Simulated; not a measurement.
# BNF, BLYP: a self-consistent calculation at fixed positions

Program: an electronic-structure code (development build), plane waves with its own PAW datasets. The system is an isolated atom, molecule or cluster in a periodic box.

## Input

Lengths are in Å, energies in eV and positions fractional. Keys for the starting density, mixing and convergence are left out.

```yaml
crystal:
  lattice:
    - [12.741901, 0.0, 0.0]
    - [0.0, 12.741901, 0.0]
    - [0.0, 0.0, 12.741901]
  atoms:
    - { symbol: B, position: [0.5, 0.5, 0.5] }
    - { symbol: "N", position: [0.5, 0.5, 0.604190956] }
    - { symbol: F, position: [0.5, 0.5, 0.392988821] }
  symmetry: { detect: false, time_reversal: true }
kpoints:
  mp_grid: { grid: [1, 1, 1], shift: [0.0, 0.0, 0.0] }
magnetization:
  spin_polarized: false
scf:
  occupations: { method: fermi_dirac }
  lower_state_search: "off"
hamiltonian:
  pseudopotentials: { kind: paw }
  xc: blyp
basis:
  ecutwfc: 420
```

## Result

- Free energy: -1349.9717 eV per cell, -449.9906 eV per atom (its zero depends on the PAW datasets)
- Energy extrapolated to zero smearing: -1349.8592 eV per cell
- Valence electrons: 15
- k-points at the start of the run: 1
- Spin: not polarised

Electrons near each atom are the smooth valence density's integral over a sphere (radii in Å: B 1.15, N 1.02, F 0.96). The spheres may overlap, only waves up to 11 Å⁻¹ are summed, and the values aren't ionic charges.

| Atom | Electrons |
|---|---|
| B 1 | 4.28 |
| N 2 | 4.74 |
| F 3 | 6.75 |

Long-wave Fourier components of the smooth valence density, as its integral over the cell times exp(-iG·r), in electrons:

| h k l | d, Å | Re | Im |
|---|---|---|---|
| 0 0 1 | 12.742 | -12.0 | -1.15 |
| 0 1 0 | 12.742 | -14.6 | 0.00 |
| 1 0 0 | 12.742 | -14.6 | 0.00 |
| 0 1 1 | 9.010 | 11.7 | 1.17 |
| 0 1 -1 | 9.010 | 11.7 | -1.17 |
| 1 0 1 | 9.010 | 11.7 | 1.17 |
| 1 0 -1 | 9.010 | 11.7 | -1.17 |
| 1 1 0 | 9.010 | 14.3 | 0.00 |
| 1 -1 0 | 9.010 | 14.3 | 0.00 |
| 1 1 1 | 7.356 | -11.4 | -1.19 |
| 1 1 -1 | 7.356 | -11.4 | 1.19 |
| 1 -1 1 | 7.356 | -11.4 | -1.19 |
| 1 -1 -1 | 7.356 | -11.4 | 1.19 |
| 0 0 2 | 6.371 | 4.74 | 1.83 |

This state isn't known to be the ground state.
